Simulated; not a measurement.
# LaPd3, HSE06: a self-consistent calculation at fixed positions

Program: an electronic-structure code (development build), plane waves with its own PAW datasets. The cell is a crystal's, with a point defect. It was generated, and needn't be a real material.

## Input

Lengths are in Å, energies in eV and positions fractional. Keys for the starting density, mixing and convergence are left out.

```yaml
crystal:
  lattice:
    - [4.421925, 0.119206, -0.067673]
    - [0.119206, 4.236655, -0.023395]
    - [-0.067673, -0.023395, 4.359331]
  atoms:
    - { symbol: La, position: [0.033408, 0.968084, 0.00506], spin: 0.0 }
    - { symbol: Pd, position: [0.008849, 0.492503, 0.5248], spin: 1.0 }
    - { symbol: Pd, position: [0.502163, 0.028123, 0.518571], spin: 1.0 }
    - { symbol: Pd, position: [0.515159, 0.49289, 0.031334], spin: 1.0 }
kpoints:
  mp_grid: { grid: [2, 3, 3], shift: [0, 0, 0] }
magnetization:
  spin_polarized: true
scf:
  occupations: { method: methfessel_paxton, width: 0.059 }
hamiltonian:
  pseudopotentials: { kind: paw }
  xc: hse06
basis:
  ecutwfc: 420
```

## Result

The hybrid ran on the mesh above. Its free energy and density were then corrected to a 4×4×4 mesh, by adding the change that a PBE run showed between the two meshes.

- Free energy: -27183.9045 eV per cell, -6795.9761 eV per atom (its zero depends on the PAW datasets)
- Valence electrons: 65
- k-points at the start of the run: 10
- Spin: collinear
- Total spin moment of the cell: about 0.0 μB

Electrons near each atom are the smooth valence density's integral over a sphere (radii in Å: La 1.40, Pd 1.40). The spheres may overlap, only waves up to 11 Å⁻¹ are summed, and the values aren't ionic charges. The spin moments are the program's own, from other spheres that don't overlap.

| Atom | Electrons | Spin moment, μB |
|---|---|---|
| La 1 | 8.21 | 0.02 |
| Pd 2 | 17.25 | 0.01 |
| Pd 3 | 17.23 | 0.03 |
| Pd 4 | 17.24 | 0.04 |

Long-wave Fourier components of the smooth valence density, as its integral over the cell times exp(-iG·r), in electrons:

| h k l | d, Å | Re | Im |
|---|---|---|---|
| 1 0 0 | 4.415 | -8.27 | -0.60 |
| 0 0 1 | 4.358 | -8.16 | 0.92 |
| 0 1 0 | 4.232 | -8.47 | -2.58 |
| 1 0 -1 | 3.150 | -7.84 | -1.97 |
| 1 1 0 | 3.142 | -7.63 | 1.74 |
| 1 0 1 | 3.055 | -7.23 | 3.40 |
| 0 1 -1 | 3.050 | -7.76 | 1.21 |
| 0 1 1 | 3.021 | -7.20 | 4.57 |
| 1 -1 0 | 2.975 | -7.94 | -3.87 |
| 1 1 -1 | 2.584 | 33.4 | 2.32 |
| 1 1 1 | 2.515 | 31.7 | -7.17 |
| 1 -1 -1 | 2.473 | 31.3 | 2.80 |
| 1 -1 1 | 2.441 | 30.3 | -6.28 |
| 2 0 0 | 2.208 | 27.2 | -3.57 |

This state isn't known to be the ground state.
